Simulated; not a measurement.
# Mn3F8Ca2, r2SCAN: a self-consistent calculation at fixed positions

Program: an electronic-structure code (development build), plane waves with its own PAW datasets. The cell is a known structure type with other elements put in, at an estimated volume. It was generated, and needn't be a real material.

## Input

Lengths are in Å, energies in eV and positions fractional. Keys for the starting density, mixing and convergence are left out.

```yaml
crystal:
  lattice:
    - [0.0, 6.11994289, 0.0]
    - [5.7601307, -3.05997194, 0.0]
    - [1.74504712, 0.0, -4.86569514]
  atoms:
    - { symbol: Mn, position: [0.25914, 0.0, 0.0] }
    - { symbol: Mn, position: [0.74086, 0.0, 0.0] }
    - { symbol: F, position: [0.60385, 0.2077, 0.03742] }
    - { symbol: F, position: [0.39615, 0.7923, 0.96258] }
    - { symbol: Ca, position: [0.72442, 0.44884, 0.33407] }
    - { symbol: Ca, position: [0.27558, 0.55116, 0.66593] }
    - { symbol: Mn, position: [0.0, 0.0, 0.5] }
    - { symbol: F, position: [0.32217, 0.20118, 0.60829] }
    - { symbol: F, position: [0.12099, 0.79882, 0.39171] }
    - { symbol: F, position: [0.67783, 0.79882, 0.39171] }
    - { symbol: F, position: [0.87901, 0.20118, 0.60829] }
    - { symbol: F, position: [0.09726, 0.19452, 0.09798] }
    - { symbol: F, position: [0.90274, 0.80548, 0.90202] }
kpoints:
  mp_grid: { grid: [4, 4, 4], shift: [0.0, 0.5, 0.5] }
magnetization:
  spin_polarized: false
scf:
  occupations: { method: cold, width: 0.011 }
  lower_state_search: "off"
hamiltonian:
  pseudopotentials: { kind: paw }
  xc: r2scan
basis:
  ecutwfc: 500
```

## Result

- Free energy: -21838.0447 eV per cell, -1679.8496 eV per atom (its zero depends on the PAW datasets)
- Energy extrapolated to zero smearing: -21838.0447 eV per cell
- Valence electrons: 121
- k-points at the start of the run: 20
- Spin: not polarised

Electrons near each atom are the smooth valence density's integral over a sphere (radii in Å: Mn 1.40, F 0.96, Ca 1.40). The spheres may overlap, only waves up to 11 Å⁻¹ are summed, and the values aren't ionic charges.

| Atom | Electrons |
|---|---|
| Mn 1 | 15.10 |
| Mn 2 | 15.10 |
| F 3 | 6.79 |
| F 4 | 6.79 |
| Ca 5 | 8.36 |
| Ca 6 | 8.36 |
| Mn 7 | 15.14 |
| F 8 | 6.79 |
| F 9 | 6.79 |
| F 10 | 6.79 |
| F 11 | 6.79 |
| F 12 | 6.78 |
| F 13 | 6.78 |

Long-wave Fourier components of the smooth valence density, as its integral over the cell times exp(-iG·r), in electrons:

| h k l | d, Å | Re | Im |
|---|---|---|---|
| 0 1 0 | 5.422 | 40.5 | 0.00 |
| 1 0 0 | 5.330 | 13.2 | 0.00 |
| 1 -1 0 | 5.330 | 13.2 | 0.00 |
| 0 0 1 | 4.866 | 8.31 | 0.00 |
| 0 1 1 | 4.443 | 21.6 | 0.00 |
| 1 0 1 | 3.933 | -5.51 | 0.00 |
| 1 -1 -1 | 3.933 | -5.51 | 0.00 |
| 1 0 -1 | 3.329 | -24.9 | 0.00 |
| 1 -1 1 | 3.329 | -24.9 | 0.00 |
| 0 1 -1 | 3.134 | 15.3 | 0.00 |
| 1 1 0 | 3.112 | 14.8 | 0.00 |
| 1 -2 0 | 3.112 | 14.8 | 0.00 |
| 2 -1 0 | 3.060 | 2.25 | 0.00 |
| 1 1 1 | 3.056 | -21.9 | 0.00 |

This state isn't known to be the ground state.
